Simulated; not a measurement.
# LaAu2Ga2, a composed functional: a self-consistent calculation at fixed positions

Program: an electronic-structure code (development build), plane waves with its own PAW datasets. The cell is a known structure type with other elements put in, at an estimated volume. It was generated, and needn't be a real material.

## Input

Lengths are in Å, energies in eV and positions fractional. Keys for the starting density, mixing and convergence are left out.

```yaml
crystal:
  lattice:
    - [0.0, 4.510886, 0.0]
    - [4.510886, 0.0, 0.0]
    - [2.255443, 2.255443, -5.201306]
  atoms:
    - { symbol: La, position: [0.0, 0.0, 0.0] }
    - { symbol: Au, position: [0.75, 0.25, 0.5] }
    - { symbol: Au, position: [0.25, 0.75, 0.5] }
    - { symbol: Ga, position: [0.375, 0.375, 0.25] }
    - { symbol: Ga, position: [0.625, 0.625, 0.75] }
kpoints:
  mp_grid: { grid: [4, 4, 4], shift: [0.0, 0.0, 0.0] }
magnetization:
  spin_polarized: false
scf:
  occupations: { method: fermi_dirac }
  lower_state_search: "off"
hamiltonian:
  pseudopotentials: { kind: paw }
  xc: { exchange: { rpw86: 0.53, pbe: 0.47 }, correlation: lda }
basis:
  ecutwfc: 420
```

## Result

- Free energy: -40583.7687 eV per cell, -8116.7537 eV per atom (its zero depends on the PAW datasets)
- Energy extrapolated to zero smearing: -40583.6892 eV per cell
- Valence electrons: 75
- k-points at the start of the run: 13
- Spin: not polarised

Electrons near each atom are the smooth valence density's integral over a sphere (radii in Å: La 1.40, Au 1.40, Ga 1.40). The spheres may overlap, only waves up to 11 Å⁻¹ are summed, and the values aren't ionic charges.

| Atom | Electrons |
|---|---|
| La 1 | 8.12 |
| Au 2 | 18.01 |
| Au 3 | 18.01 |
| Ga 4 | 12.26 |
| Ga 5 | 12.26 |

Long-wave Fourier components of the smooth valence density, as its integral over the cell times exp(-iG·r), in electrons:

| h k l | d, Å | Re | Im |
|---|---|---|---|
| 0 0 1 | 5.201 | -24.6 | 0.00 |
| 0 1 0 | 4.138 | -8.81 | 0.00 |
| 0 1 1 | 4.138 | -8.81 | 0.00 |
| 1 0 0 | 4.138 | -8.81 | 0.00 |
| 1 0 1 | 4.138 | -8.81 | 0.00 |
| 1 1 1 | 3.190 | -1.57 | 0.00 |
| 1 -1 0 | 3.190 | -1.57 | 0.00 |
| 0 1 -1 | 2.749 | 15.6 | 0.00 |
| 1 0 -1 | 2.749 | 15.6 | 0.00 |
| 0 1 2 | 2.749 | 15.6 | 0.00 |
| 1 0 2 | 2.749 | 15.6 | 0.00 |
| 1 1 0 | 2.719 | 24.7 | 0.00 |
| 1 1 2 | 2.719 | 24.7 | 0.00 |
| 1 -1 1 | 2.719 | 24.7 | 0.00 |

This state isn't known to be the ground state.
